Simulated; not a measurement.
# SrTl2NiO5, a composed functional: a self-consistent calculation at fixed positions

Program: an electronic-structure code (development build), plane waves with its own PAW datasets. The cell is a slab in vacuum. It was generated, and needn't be a real material.

## Input

Lengths are in Å, energies in eV and positions fractional. Keys for the starting density, mixing and convergence are left out.

```yaml
crystal:
  lattice:
    - [5.679251, 0.0, 0.0]
    - [2.932471, -5.994721, 0.0]
    - [0.0, 0.0, 19.90501231]
  atoms:
    - { symbol: Sr, position: [0.98222, 0.026678, 0.4280974] }
    - { symbol: Tl, position: [0.672984, 0.656472, 0.46099929] }
    - { symbol: Tl, position: [0.206832, 0.585533, 0.57297188] }
    - { symbol: Ni, position: [0.434183, 0.122927, 0.51796476] }
    - { symbol: O, position: [0.061901, 0.376657, 0.49391362] }
    - { symbol: O, position: [0.547865, 0.379536, 0.48988381] }
    - { symbol: O, position: [0.811346, 0.863575, 0.54260032] }
    - { symbol: O, position: [0.302573, 0.857191, 0.54557168] }
    - { symbol: O, position: [0.488052, 0.019507, 0.42702812] }
kpoints:
  mp_grid: { grid: [4, 3, 1], shift: [0.0, 0.0, 0.0] }
magnetization:
  spin_polarized: false
scf:
  occupations: { method: fermi_dirac, width: 0.0193 }
  lower_state_search: "off"
hamiltonian:
  pseudopotentials: { kind: paw }
  xc: { exchange: { b88: 0.67, rpw86: 0.33 }, correlation: pbe }
efield:
  axis: 3
  dipole_correction: true
basis:
  ecutwfc: 420
```

## Result

- Free energy: -35262.6616 eV per cell, -3918.0735 eV per atom (its zero depends on the PAW datasets)
- Energy extrapolated to zero smearing: -35262.6576 eV per cell
- Valence electrons: 84
- k-points at the start of the run: 7
- Spin: not polarised

Electrons near each atom are the smooth valence density's integral over a sphere (radii in Å: Sr 1.40, Tl 1.40, Ni 1.38, O 0.95). The spheres may overlap, only waves up to 11 Å⁻¹ are summed, and the values aren't ionic charges.

| Atom | Electrons |
|---|---|
| Sr 1 | 7.91 |
| Tl 2 | 11.21 |
| Tl 3 | 11.18 |
| Ni 4 | 17.41 |
| O 5 | 5.47 |
| O 6 | 5.45 |
| O 7 | 5.46 |
| O 8 | 5.45 |
| O 9 | 5.50 |

Long-wave Fourier components of the smooth valence density, as its integral over the cell times exp(-iG·r), in electrons:

| h k l | d, Å | Re | Im |
|---|---|---|---|
| 0 0 1 | 19.905 | -79.2 | 0.45 |
| 0 0 2 | 9.953 | 66.2 | -1.13 |
| 0 0 3 | 6.635 | -48.3 | 2.16 |
| 0 1 0 | 5.995 | 8.97 | 1.71 |
| 0 1 1 | 5.740 | -11.0 | -5.22 |
| 0 1 -1 | 5.740 | -5.73 | 3.76 |
| 1 1 0 | 5.163 | -15.4 | 6.88 |
| 0 1 2 | 5.135 | 11.2 | 4.94 |
| 0 1 -2 | 5.135 | 2.28 | -8.85 |
| 1 0 0 | 5.102 | -15.1 | -7.30 |
| 1 1 1 | 4.998 | 8.57 | -5.85 |
| 1 1 -1 | 4.998 | 22.3 | -6.36 |
| 0 0 4 | 4.976 | 29.8 | -3.54 |
| 1 0 1 | 4.942 | 22.4 | 6.94 |

This state isn't known to be the ground state.
